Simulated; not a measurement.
# Mg2Na2Sb2Sr2H2Br2, r2SCAN: a self-consistent calculation at fixed positions

Program: an electronic-structure code (development build), plane waves with its own PAW datasets. The cell is a stack of two films. It was generated, and needn't be a real material.

## Input

Lengths are in Å, energies in eV and positions fractional. Keys for the starting density, mixing and convergence are left out.

```yaml
crystal:
  lattice:
    - [7.465535, -0.012081, 0.026529]
    - [-0.007208, 4.501709, -0.017714]
    - [0.032546, -0.036427, 9.200071]
  atoms:
    - { symbol: Mg, position: [0.744737, 0.03305, 0.12597] }
    - { symbol: Mg, position: [0.767463, 0.554966, 0.402042] }
    - { symbol: Na, position: [0.398872, 0.530599, 0.139244] }
    - { symbol: Na, position: [0.120209, 0.998734, 0.417745] }
    - { symbol: Sb, position: [0.993343, 0.55172, 0.143438] }
    - { symbol: Sb, position: [0.526864, 0.018124, 0.420671] }
    - { symbol: Sr, position: [0.680891, 0.211948, 0.889569] }
    - { symbol: Sr, position: [0.381399, 0.731437, 0.660555] }
    - { symbol: H, position: [0.517924, 0.20002, 0.65802] }
    - { symbol: H, position: [0.496303, 0.670197, 0.880218] }
    - { symbol: Br, position: [0.20445, 0.154613, 0.878233] }
    - { symbol: Br, position: [0.849072, 0.682985, 0.657945] }
kpoints:
  mp_grid: { grid: [3, 4, 2], shift: [0.5, 0.0, 0.5] }
magnetization:
  spin_polarized: false
scf:
  occupations: { method: fermi_dirac }
  lower_state_search: "off"
hamiltonian:
  pseudopotentials: { kind: paw }
  xc: r2scan
basis:
  ecutwfc: 500
```

## Result

- Free energy: -32561.9572 eV per cell, -2713.4964 eV per atom (its zero depends on the PAW datasets)
- Energy extrapolated to zero smearing: -32561.9484 eV per cell
- Valence electrons: 104
- k-points at the start of the run: 12
- Spin: not polarised

Electrons near each atom are the smooth valence density's integral over a sphere (radii in Å: Mg 1.40, Na 1.40, Sb 1.40, Sr 1.40, H 0.66, Br 1.40). The spheres may overlap, only waves up to 11 Å⁻¹ are summed, and the values aren't ionic charges.

| Atom | Electrons |
|---|---|
| Mg 1 | 9.02 |
| Mg 2 | 8.95 |
| Na 3 | 8.21 |
| Na 4 | 8.22 |
| Sb 5 | 13.14 |
| Sb 6 | 13.26 |
| Sr 7 | 8.07 |
| Sr 8 | 8.13 |
| H 9 | 0.65 |
| H 10 | 0.65 |
| Br 11 | 6.10 |
| Br 12 | 6.15 |

Long-wave Fourier components of the smooth valence density, as its integral over the cell times exp(-iG·r), in electrons:

| h k l | d, Å | Re | Im |
|---|---|---|---|
| 0 0 1 | 9.200 | -3.11 | -16.3 |
| 1 0 0 | 7.465 | -6.31 | 11.6 |
| 1 0 1 | 5.817 | 15.1 | -6.09 |
| 1 0 -1 | 5.777 | 2.44 | 7.57 |
| 0 0 2 | 4.600 | 4.82 | -1.86 |
| 0 1 0 | 4.502 | 2.40 | 5.53 |
| 0 1 -1 | 4.056 | -13.5 | -14.9 |
| 0 1 1 | 4.031 | -10.2 | -6.59 |
| 1 0 2 | 3.929 | -5.52 | -5.00 |
| 1 0 -2 | 3.904 | -1.46 | 10.5 |
| 1 -1 0 | 3.860 | -13.8 | -4.30 |
| 1 1 0 | 3.850 | -8.19 | 2.21 |
| 2 0 0 | 3.733 | 1.64 | 1.23 |
| 1 -1 1 | 3.573 | -0.88 | 19.1 |

This state isn't known to be the ground state.
